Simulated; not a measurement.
# Re4Cl8, r2SCAN: a self-consistent calculation at fixed positions

Program: an electronic-structure code (development build), plane waves with its own PAW datasets. The cell is a known structure type with other elements put in, at an estimated volume. It was generated, and needn't be a real material.

## Input

Lengths are in Å, energies in eV and positions fractional. Keys for the starting density, mixing and convergence are left out.

```yaml
crystal:
  lattice:
    - [8.471517, 0.0, 0.0]
    - [0.0, 7.137464, 0.0]
    - [0.0, 0.0, 4.24514]
  atoms:
    - { symbol: Re, position: [0.0956, 0.2617, 0.25] }
    - { symbol: Re, position: [0.9044, 0.7383, 0.75] }
    - { symbol: Re, position: [0.5956, 0.2383, 0.75] }
    - { symbol: Re, position: [0.4044, 0.7617, 0.25] }
    - { symbol: Cl, position: [0.0742, 0.861, 0.25] }
    - { symbol: Cl, position: [0.9258, 0.139, 0.75] }
    - { symbol: Cl, position: [0.5742, 0.639, 0.75] }
    - { symbol: Cl, position: [0.4258, 0.361, 0.25] }
    - { symbol: Cl, position: [0.837, 0.4768, 0.25] }
    - { symbol: Cl, position: [0.163, 0.5232, 0.75] }
    - { symbol: Cl, position: [0.337, 0.0232, 0.75] }
    - { symbol: Cl, position: [0.663, 0.9768, 0.25] }
kpoints:
  mp_grid: { grid: [2, 3, 4], shift: [0.5, 0.0, 0.5] }
magnetization:
  spin_polarized: false
scf:
  occupations: { method: fermi_dirac, width: 0.0125 }
  lower_state_search: "off"
hamiltonian:
  pseudopotentials: { kind: paw }
  xc: r2scan
basis:
  ecutwfc: 500
```

## Result

- Free energy: -52178.6224 eV per cell, -4348.2185 eV per atom (its zero depends on the PAW datasets)
- Energy extrapolated to zero smearing: -52178.6185 eV per cell
- Valence electrons: 116
- k-points at the start of the run: 4
- Spin: not polarised

Electrons near each atom are the smooth valence density's integral over a sphere (radii in Å: Re 1.40, Cl 1.28). The spheres may overlap, only waves up to 11 Å⁻¹ are summed, and the values aren't ionic charges.

| Atom | Electrons |
|---|---|
| Re 1 | 13.03 |
| Re 2 | 13.03 |
| Re 3 | 13.03 |
| Re 4 | 13.03 |
| Cl 5 | 6.17 |
| Cl 6 | 6.17 |
| Cl 7 | 6.17 |
| Cl 8 | 6.17 |
| Cl 9 | 6.14 |
| Cl 10 | 6.14 |
| Cl 11 | 6.14 |
| Cl 12 | 6.14 |

Long-wave Fourier components of the smooth valence density, as its integral over the cell times exp(-iG·r), in electrons:

| h k l | d, Å | Re | Im |
|---|---|---|---|
| 1 1 0 | 5.458 | -1.65 | 0.00 |
| 1 -1 0 | 5.458 | -1.65 | 0.00 |
| 2 0 0 | 4.236 | 18.4 | 0.00 |
| 1 0 1 | 3.795 | -15.1 | 0.00 |
| 1 0 -1 | 3.795 | 15.1 | 0.00 |
| 2 1 0 | 3.643 | -23.2 | 0.00 |
| 2 -1 0 | 3.643 | 23.2 | 0.00 |
| 0 2 0 | 3.569 | -24.5 | 0.00 |
| 1 1 1 | 3.351 | -20.2 | 0.00 |
| 1 1 -1 | 3.351 | 20.2 | 0.00 |
| 1 -1 1 | 3.351 | 20.2 | 0.00 |
| 1 -1 -1 | 3.351 | -20.2 | 0.00 |
| 1 2 0 | 3.289 | 5.92 | 0.00 |
| 1 -2 0 | 3.289 | -5.92 | 0.00 |

This state isn't known to be the ground state.
